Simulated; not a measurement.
# SrAs2Cu4, a composed functional: a self-consistent calculation at fixed positions

Program: an electronic-structure code (development build), plane waves with its own PAW datasets. The cell is strained, with displaced atoms. It was generated, and needn't be a real material.

## Input

Lengths are in Å, energies in eV and positions fractional. Keys for the starting density, mixing and convergence are left out.

```yaml
crystal:
  lattice:
    - [2.110306, 3.850257, 0.026032]
    - [-2.065551, 3.824417, 0.012037]
    - [0.01111, -2.517345, 7.802566]
  atoms:
    - { symbol: Sr, position: [0.002929, 0.992093, 0.995309] }
    - { symbol: As, position: [0.243126, 0.25916, 0.739509] }
    - { symbol: As, position: [0.763562, 0.74313, 0.258386] }
    - { symbol: Cu, position: [0.137611, 0.135436, 0.428972] }
    - { symbol: Cu, position: [0.840193, 0.865101, 0.565486] }
    - { symbol: Cu, position: [0.43791, 0.439953, 0.319124] }
    - { symbol: Cu, position: [0.561973, 0.547022, 0.688623] }
kpoints:
  mp_grid: { grid: [5, 5, 3], shift: [0.5, 0.5, 0.5] }
magnetization:
  spin_polarized: false
scf:
  occupations: { method: fermi_dirac }
  lower_state_search: "off"
hamiltonian:
  pseudopotentials: { kind: paw }
  xc: { exchange: r2scan, correlation: pbe }
basis:
  ecutwfc: 500
```

## Result

- Free energy: -39807.9810 eV per cell, -5686.8544 eV per atom (its zero depends on the PAW datasets)
- Energy extrapolated to zero smearing: -39807.9645 eV per cell
- Valence electrons: 116
- k-points at the start of the run: 38
- Spin: not polarised

Electrons near each atom are the smooth valence density's integral over a sphere (radii in Å: Sr 1.40, As 1.40, Cu 1.40). The spheres may overlap, only waves up to 11 Å⁻¹ are summed, and the values aren't ionic charges.

| Atom | Electrons |
|---|---|
| Sr 1 | 8.04 |
| As 2 | 14.25 |
| As 3 | 14.25 |
| Cu 4 | 18.54 |
| Cu 5 | 18.54 |
| Cu 6 | 18.57 |
| Cu 7 | 18.55 |

Long-wave Fourier components of the smooth valence density, as its integral over the cell times exp(-iG·r), in electrons:

| h k l | d, Å | Re | Im |
|---|---|---|---|
| 0 0 1 | 7.815 | -40.5 | 0.02 |
| 0 0 2 | 3.907 | -18.2 | 1.86 |
| 1 1 -1 | 3.780 | -2.93 | -0.96 |
| 1 1 0 | 3.658 | -0.10 | 1.34 |
| 1 0 0 | 3.648 | -3.38 | 1.16 |
| 0 1 0 | 3.606 | -4.43 | -0.97 |
| 1 0 -1 | 3.506 | -0.85 | 0.57 |
| 0 1 -1 | 3.485 | -4.52 | 1.96 |
| 1 1 -2 | 3.196 | -1.19 | -1.95 |
| 1 0 1 | 3.136 | 0.14 | -2.53 |
| 0 1 1 | 3.097 | 0.53 | -0.02 |
| 1 1 1 | 2.984 | 8.80 | -0.13 |
| 1 0 -2 | 2.883 | 9.22 | -0.09 |
| 0 1 -2 | 2.881 | 15.3 | 1.08 |

This state isn't known to be the ground state.
